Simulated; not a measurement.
# PdHf2, a composed functional: a self-consistent calculation at fixed positions

Program: an electronic-structure code (development build), plane waves with its own PAW datasets. The cell is strained, with displaced atoms. It was generated, and needn't be a real material.

## Input

Lengths are in Å, energies in eV and positions fractional. Keys for the starting density, mixing and convergence are left out.

```yaml
crystal:
  lattice:
    - [-0.151537, 3.224997, 0.089347]
    - [3.364816, -0.151537, 0.00621]
    - [1.596076, 1.384735, -5.604342]
  atoms:
    - { symbol: Pd, position: [0.018193, 0.98613, 0.989709] }
    - { symbol: Hf, position: [0.32226, 0.302998, 0.34753] }
    - { symbol: Hf, position: [0.684026, 0.741045, 0.649526] }
kpoints:
  mp_grid: { grid: [6, 6, 3], shift: [0.5, 0.5, 0.0] }
magnetization:
  spin_polarized: false
scf:
  occupations: { method: fermi_dirac, width: 0.0651 }
  lower_state_search: "off"
hamiltonian:
  pseudopotentials: { kind: paw }
  xc: { exchange: slater, correlation: pbe }
basis:
  ecutwfc: 420
```

## Result

- Free energy: -37579.1958 eV per cell, -12526.3986 eV per atom (its zero depends on the PAW datasets)
- Energy extrapolated to zero smearing: -37579.1792 eV per cell
- Valence electrons: 70
- k-points at the start of the run: 54
- Spin: not polarised

Electrons near each atom are the smooth valence density's integral over a sphere (radii in Å: Pd 1.40, Hf 1.40). The spheres may overlap, only waves up to 11 Å⁻¹ are summed, and the values aren't ionic charges.

| Atom | Electrons |
|---|---|
| Pd 1 | 17.16 |
| Hf 2 | 24.07 |
| Hf 3 | 24.10 |

Long-wave Fourier components of the smooth valence density, as its integral over the cell times exp(-iG·r), in electrons:

| h k l | d, Å | Re | Im |
|---|---|---|---|
| 0 0 1 | 5.646 | -10.9 | 0.78 |
| 0 1 0 | 3.222 | 5.30 | 2.04 |
| 0 1 1 | 3.208 | -12.5 | 5.06 |
| 1 0 0 | 3.134 | -3.05 | -1.06 |
| 1 0 1 | 3.045 | -5.47 | -0.40 |
| 0 0 2 | 2.823 | 0.38 | 1.24 |
| 0 1 -1 | 2.513 | 37.1 | -3.84 |
| 1 0 -1 | 2.512 | 39.4 | -2.61 |
| 0 1 2 | 2.495 | 39.3 | -1.49 |
| 1 -1 0 | 2.434 | 37.7 | 1.50 |
| 1 0 2 | 2.379 | 38.0 | 0.11 |
| 1 -1 -1 | 2.265 | -1.83 | -3.41 |
| 1 1 1 | 2.220 | 33.9 | -3.49 |
| 1 -1 1 | 2.206 | -11.8 | -3.73 |

This state isn't known to be the ground state.
